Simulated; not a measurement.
# YCo2Si2, a composed functional: a self-consistent calculation at fixed positions

Program: an electronic-structure code (development build), plane waves with its own PAW datasets. The cell is a known structure type with other elements put in, at an estimated volume. It was generated, and needn't be a real material.

## Input

Lengths are in Å, energies in eV and positions fractional. Keys for the starting density, mixing and convergence are left out.

```yaml
crystal:
  lattice:
    - [0.0, 3.993856, 0.0]
    - [3.993856, 0.0, 0.0]
    - [1.996928, 1.996928, -4.679554]
  atoms:
    - { symbol: "Y", position: [0.0, 0.0, 0.0] }
    - { symbol: Co, position: [0.75, 0.25, 0.5], spin: 3.0 }
    - { symbol: Co, position: [0.25, 0.75, 0.5], spin: -3.0 }
    - { symbol: Si, position: [0.375, 0.375, 0.25] }
    - { symbol: Si, position: [0.625, 0.625, 0.75] }
kpoints:
  mp_grid: { grid: [5, 5, 4], shift: [0, 0, 0] }
magnetization:
  spin_polarized: true
scf:
  occupations: { method: fermi_dirac }
hamiltonian:
  pseudopotentials: { kind: paw }
  xc:
    exchange: pbe
    correlation: pbe
    exx: { coeff: 0.271, omega: 0.217 }
basis:
  ecutwfc: 420
```

## Result

- Free energy: -15375.6688 eV per cell, -3075.1338 eV per atom (its zero depends on the PAW datasets)
- Energy extrapolated to zero smearing: -15375.6505 eV per cell
- Valence electrons: 53
- k-points at the start of the run: 33
- Spin: collinear
- Total spin moment of the cell: about 0.0 μB

Electrons near each atom are the smooth valence density's integral over a sphere (radii in Å: Y 1.40, Co 1.39, Si 1.40). The spheres may overlap, only waves up to 11 Å⁻¹ are summed, and the values aren't ionic charges. The spin moments are the program's own, from other spheres that don't overlap.

| Atom | Electrons | Spin moment, μB |
|---|---|---|
| Y 1 | 8.93 | 0.00 |
| Co 2 | 16.97 | 1.64 |
| Co 3 | 16.97 | -1.64 |
| Si 4 | 3.83 | 0.00 |
| Si 5 | 3.83 | 0.00 |

Long-wave Fourier components of the smooth valence density, as its integral over the cell times exp(-iG·r), in electrons:

| h k l | d, Å | Re | Im |
|---|---|---|---|
| 0 0 1 | 4.680 | -21.9 | 0.00 |
| 0 1 0 | 3.673 | 4.01 | 0.00 |
| 0 1 1 | 3.673 | 4.01 | 0.00 |
| 1 0 0 | 3.673 | 4.01 | 0.00 |
| 1 0 1 | 3.673 | 4.01 | 0.00 |
| 1 1 1 | 2.824 | -17.8 | 0.00 |
| 1 -1 0 | 2.824 | -17.8 | 0.00 |
| 0 1 2 | 2.459 | 4.70 | 0.00 |
| 0 1 -1 | 2.459 | 4.70 | 0.00 |
| 1 0 2 | 2.459 | 4.70 | 0.00 |
| 1 0 -1 | 2.459 | 4.70 | 0.00 |
| 1 1 0 | 2.418 | 26.0 | 0.00 |
| 1 1 2 | 2.418 | 26.0 | 0.00 |
| 1 -1 1 | 2.418 | 26.0 | 0.00 |

This state isn't known to be the ground state.
